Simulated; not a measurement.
# CaSrP3, a composed functional: a self-consistent calculation at fixed positions

Program: an electronic-structure code (development build), plane waves with its own PAW datasets. The cell is a known structure type with other elements put in, at an estimated volume. It was generated, and needn't be a real material.

## Input

Lengths are in Å, energies in eV and positions fractional. Keys for the starting density, mixing and convergence are left out.

```yaml
crystal:
  lattice:
    - [4.7864, 0.0, 0.0]
    - [0.0, 4.7864, 0.0]
    - [0.0, 0.0, 4.7864]
  atoms:
    - { symbol: Ca, position: [0.0, 0.0, 0.0] }
    - { symbol: Sr, position: [0.5, 0.5, 0.5] }
    - { symbol: P, position: [0.5, 0.5, 0.0] }
    - { symbol: P, position: [0.0, 0.5, 0.5] }
    - { symbol: P, position: [0.5, 0.0, 0.5] }
kpoints:
  mp_grid: { grid: [2, 2, 2], shift: [0, 0, 0] }
magnetization:
  spin_polarized: false
scf:
  occupations: { method: cold, width: 0.0803 }
hamiltonian:
  pseudopotentials: { kind: paw }
  xc:
    exchange: pbe
    correlation: pbe
    exx: { coeff: 0.172, omega: 0.207 }
basis:
  ecutwfc: 420
```

## Result

The hybrid ran on the mesh above. Its free energy and density were then corrected to a 4×4×4 mesh, by adding the change that a PBE run showed between the two meshes.

- Free energy: -7626.3707 eV per cell, -1525.2741 eV per atom (its zero depends on the PAW datasets)
- Valence electrons: 35
- k-points at the start of the run: 4
- Spin: not polarised

Electrons near each atom are the smooth valence density's integral over a sphere (radii in Å: Ca 1.40, Sr 1.40, P 1.39). The spheres may overlap, only waves up to 11 Å⁻¹ are summed, and the values aren't ionic charges.

| Atom | Electrons |
|---|---|
| Ca 1 | 8.24 |
| Sr 2 | 9.16 |
| P 3 | 4.44 |
| P 4 | 4.44 |
| P 5 | 4.44 |

Long-wave Fourier components of the smooth valence density, as its integral over the cell times exp(-iG·r), in electrons:

| h k l | d, Å | Re | Im |
|---|---|---|---|
| 0 0 1 | 4.786 | -3.10 | 0.00 |
| 0 1 0 | 4.786 | -3.10 | 0.00 |
| 1 0 0 | 4.786 | -3.10 | 0.00 |
| 0 1 1 | 3.385 | 9.21 | 0.00 |
| 0 1 -1 | 3.385 | 9.21 | 0.00 |
| 1 0 1 | 3.385 | 9.21 | 0.00 |
| 1 0 -1 | 3.385 | 9.21 | 0.00 |
| 1 1 0 | 3.385 | 9.21 | 0.00 |
| 1 -1 0 | 3.385 | 9.21 | 0.00 |
| 1 1 1 | 2.763 | 5.20 | 0.00 |
| 1 1 -1 | 2.763 | 5.20 | 0.00 |
| 1 -1 1 | 2.763 | 5.20 | 0.00 |
| 1 -1 -1 | 2.763 | 5.20 | 0.00 |
| 0 0 2 | 2.393 | 10.5 | 0.00 |

This state isn't known to be the ground state.
